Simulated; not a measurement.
# SbNa, PBE: a self-consistent calculation at fixed positions

Program: an electronic-structure code (development build), plane waves with its own PAW datasets. The system is an isolated atom, molecule or cluster in a periodic box.

## Input

Lengths are in Å, energies in eV and positions fractional. Keys for the starting density, mixing and convergence are left out.

```yaml
crystal:
  lattice:
    - [9.211431, 0.0, 0.0]
    - [0.0, 11.642803, 0.0]
    - [0.0, 0.0, 7.684624]
  atoms:
    - { symbol: Sb, position: [0.087418, 0.681677, 0.16389] }
    - { symbol: Na, position: [0.222462, 0.477177, 0.291094] }
kpoints:
  mp_grid: { grid: [1, 1, 1], shift: [0.0, 0.0, 0.0] }
magnetization:
  spin_polarized: false
scf:
  occupations: { method: fermi_dirac }
  lower_state_search: "off"
hamiltonian:
  pseudopotentials: { kind: paw }
  xc: pbe
basis:
  ecutwfc: 420
```

## Result

- Free energy: -7967.9792 eV per cell, -3983.9896 eV per atom (its zero depends on the PAW datasets)
- Energy extrapolated to zero smearing: -7967.8312 eV per cell
- Valence electrons: 24
- k-points at the start of the run: 1
- Spin: not polarised

Electrons near each atom are the smooth valence density's integral over a sphere (radii in Å: Sb 1.40, Na 1.40). The spheres may overlap, only waves up to 11 Å⁻¹ are summed, and the values aren't ionic charges.

| Atom | Electrons |
|---|---|
| Sb 1 | 12.91 |
| Na 2 | 8.23 |

Long-wave Fourier components of the smooth valence density, as its integral over the cell times exp(-iG·r), in electrons:

| h k l | d, Å | Re | Im |
|---|---|---|---|
| 0 1 0 | 11.643 | -14.5 | 12.2 |
| 1 0 0 | 9.211 | 13.6 | -15.6 |
| 0 0 1 | 7.685 | 5.09 | -19.8 |
| 1 1 0 | 7.224 | -0.89 | 21.2 |
| 1 -1 0 | 7.224 | -11.7 | 0.59 |
| 0 1 1 | 6.414 | 8.39 | 18.9 |
| 0 1 -1 | 6.414 | -10.1 | -5.99 |
| 1 0 1 | 5.901 | -8.02 | -12.3 |
| 1 0 -1 | 5.901 | 18.6 | 9.27 |
| 0 2 0 | 5.821 | -0.64 | -7.59 |
| 1 1 1 | 5.263 | 19.1 | 5.55 |
| 1 1 -1 | 5.263 | -16.3 | 3.42 |
| 1 -1 1 | 5.263 | -3.51 | 3.68 |
| 1 -1 -1 | 5.263 | -6.83 | -14.6 |

This state isn't known to be the ground state.
